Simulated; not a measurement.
# Ba2Ti2O6, PBE +U: a self-consistent calculation at fixed positions

Program: an electronic-structure code (development build), plane waves with its own PAW datasets. The cell matches entry 9014179 of the Crystallography Open Database, at 1.011 times its volume per atom.

## Input

Lengths are in Å, energies in eV and positions fractional. Keys for the starting density, mixing and convergence are left out.

```yaml
crystal:
  lattice:
    - [4.03164159, 4.02082087, 0.0]
    - [0.02162136, 4.03160144, 4.02080079]
    - [4.03164159, 0.01078057, 4.02080079]
  atoms:
    - { symbol: Ba, position: [0.0, 0.0, 0.0] }
    - { symbol: Ba, position: [0.5, 0.5, 0.5] }
    - { symbol: Ti, position: [0.2432, 0.2432, 0.2432] }
    - { symbol: Ti, position: [0.7432, 0.7432, 0.7432] }
    - { symbol: O, position: [0.00025, 0.50905, 0.50905] }
    - { symbol: O, position: [0.50025, 0.00905, 0.00905] }
    - { symbol: O, position: [0.00905, 0.50025, 0.00905] }
    - { symbol: O, position: [0.50905, 0.00025, 0.50905] }
    - { symbol: O, position: [0.00905, 0.00905, 0.50025] }
    - { symbol: O, position: [0.50905, 0.50905, 0.00025] }
kpoints:
  mp_grid: { grid: [4, 4, 4], shift: [0.5, 0.5, 0.5] }
magnetization:
  spin_polarized: true
scf:
  occupations: { method: gaussian, width: 0.0462 }
hamiltonian:
  pseudopotentials: { kind: paw }
  xc: pbe
  hubbard:
    projectors: all-electron-ortho-atomic
    sites: [{ species: Ti, l: d, u: 6.05, j: 0.61 }]
basis:
  ecutwfc: 420
```

## Result

- Free energy: -20309.7827 eV per cell, -2030.9783 eV per atom (its zero depends on the PAW datasets)
- Energy extrapolated to zero smearing: -20309.7827 eV per cell
- Valence electrons: 80
- k-points at the start of the run: 10
- Spin: collinear, with every site's spin moment under 0.01 μB

Electrons near each atom are the smooth valence density's integral over a sphere (radii in Å: Ba 1.40, Ti 1.40, O 0.95). The spheres may overlap, only waves up to 11 Å⁻¹ are summed, and the values aren't ionic charges.

| Atom | Electrons |
|---|---|
| Ba 1 | 7.45 |
| Ba 2 | 7.45 |
| Ti 3 | 11.72 |
| Ti 4 | 11.72 |
| O 5 | 5.74 |
| O 6 | 5.74 |
| O 7 | 5.74 |
| O 8 | 5.74 |
| O 9 | 5.74 |
| O 10 | 5.74 |

Long-wave Fourier components of the smooth valence density, as its integral over the cell times exp(-iG·r), in electrons:

| h k l | d, Å | Re | Im |
|---|---|---|---|
| 1 1 0 | 4.021 | -16.9 | -1.47 |
| 0 1 1 | 4.021 | -16.9 | -1.47 |
| 1 0 1 | 4.021 | -16.9 | -1.47 |
| 2 1 1 | 2.847 | 11.0 | 4.40 |
| 1 1 2 | 2.847 | 11.0 | 4.40 |
| 1 2 1 | 2.847 | 11.0 | 4.40 |
| 1 0 -1 | 2.839 | 10.9 | 0.00 |
| 1 -1 0 | 2.839 | 10.9 | 0.00 |
| 0 1 -1 | 2.839 | 10.9 | 0.00 |
| 2 2 2 | 2.328 | 14.2 | -8.05 |
| 2 0 0 | 2.319 | 14.3 | -2.69 |
| 0 0 2 | 2.319 | 14.3 | -2.69 |
| 0 2 0 | 2.319 | 14.3 | -2.69 |
| 2 2 0 | 2.010 | 29.5 | -1.25 |

This state isn't known to be the ground state.
